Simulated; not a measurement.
# Si8K4, PBE: a self-consistent calculation at fixed positions

Program: an electronic-structure code (development build), plane waves with its own PAW datasets. The cell is a known structure type with other elements put in, at an estimated volume. It was generated, and needn't be a real material.

## Input

Lengths are in Å, energies in eV and positions fractional. Keys for the starting density, mixing and convergence are left out.

```yaml
crystal:
  lattice:
    - [5.951305, 0.0, 0.0]
    - [-2.975652, 5.153982, 0.0]
    - [0.0, 0.0, 9.615021]
  atoms:
    - { symbol: Si, position: [0.833, 0.666, 0.25] }
    - { symbol: Si, position: [0.167, 0.833, 0.75] }
    - { symbol: Si, position: [0.334, 0.167, 0.25] }
    - { symbol: Si, position: [0.167, 0.334, 0.75] }
    - { symbol: Si, position: [0.833, 0.167, 0.25] }
    - { symbol: Si, position: [0.666, 0.833, 0.75] }
    - { symbol: K, position: [0.3333, 0.6667, 0.063] }
    - { symbol: K, position: [0.6666, 0.3333, 0.563] }
    - { symbol: K, position: [0.3333, 0.6667, 0.437] }
    - { symbol: K, position: [0.6667, 0.3334, 0.937] }
    - { symbol: Si, position: [0.0, 0.0, 0.0] }
    - { symbol: Si, position: [0.0, 0.0, 0.5] }
kpoints:
  mp_grid: { grid: [4, 4, 2], shift: [0.0, 0.0, 0.0] }
magnetization:
  spin_polarized: false
scf:
  occupations: { method: fermi_dirac }
  lower_state_search: "off"
hamiltonian:
  pseudopotentials: { kind: paw }
  xc: pbe
basis:
  ecutwfc: 420
```

## Result

- Free energy: -11233.0836 eV per cell, -936.0903 eV per atom (its zero depends on the PAW datasets)
- Energy extrapolated to zero smearing: -11232.9954 eV per cell
- Valence electrons: 68
- k-points at the start of the run: 14
- Spin: not polarised

Electrons near each atom are the smooth valence density's integral over a sphere (radii in Å: Si 1.40, K 1.40). The spheres may overlap, only waves up to 11 Å⁻¹ are summed, and the values aren't ionic charges.

| Atom | Electrons |
|---|---|
| Si 1 | 2.88 |
| Si 2 | 2.89 |
| Si 3 | 2.88 |
| Si 4 | 2.88 |
| Si 5 | 2.89 |
| Si 6 | 2.88 |
| K 7 | 7.89 |
| K 8 | 7.89 |
| K 9 | 7.89 |
| K 10 | 7.89 |
| Si 11 | 2.89 |
| Si 12 | 2.89 |

Long-wave Fourier components of the smooth valence density, as its integral over the cell times exp(-iG·r), in electrons:

| h k l | d, Å | Re | Im |
|---|---|---|---|
| 1 0 0 | 5.154 | -6.36 | 0.00 |
| 0 1 0 | 5.154 | -6.36 | 0.00 |
| 1 -1 0 | 5.154 | -6.36 | 0.00 |
| 0 0 2 | 4.808 | 9.64 | 0.00 |
| 1 0 1 | 4.543 | -4.92 | 0.00 |
| 1 0 -1 | 4.543 | 4.93 | 0.00 |
| 0 1 1 | 4.543 | 4.92 | 0.00 |
| 0 1 -1 | 4.543 | -4.93 | 0.00 |
| 1 -1 1 | 4.543 | 4.93 | 0.00 |
| 1 -1 -1 | 4.543 | -4.93 | 0.00 |
| 1 0 2 | 3.515 | -6.40 | 0.00 |
| 1 0 -2 | 3.515 | -6.39 | 0.00 |
| 0 1 2 | 3.515 | -6.40 | 0.00 |
| 0 1 -2 | 3.515 | -6.39 | 0.00 |

This state isn't known to be the ground state.
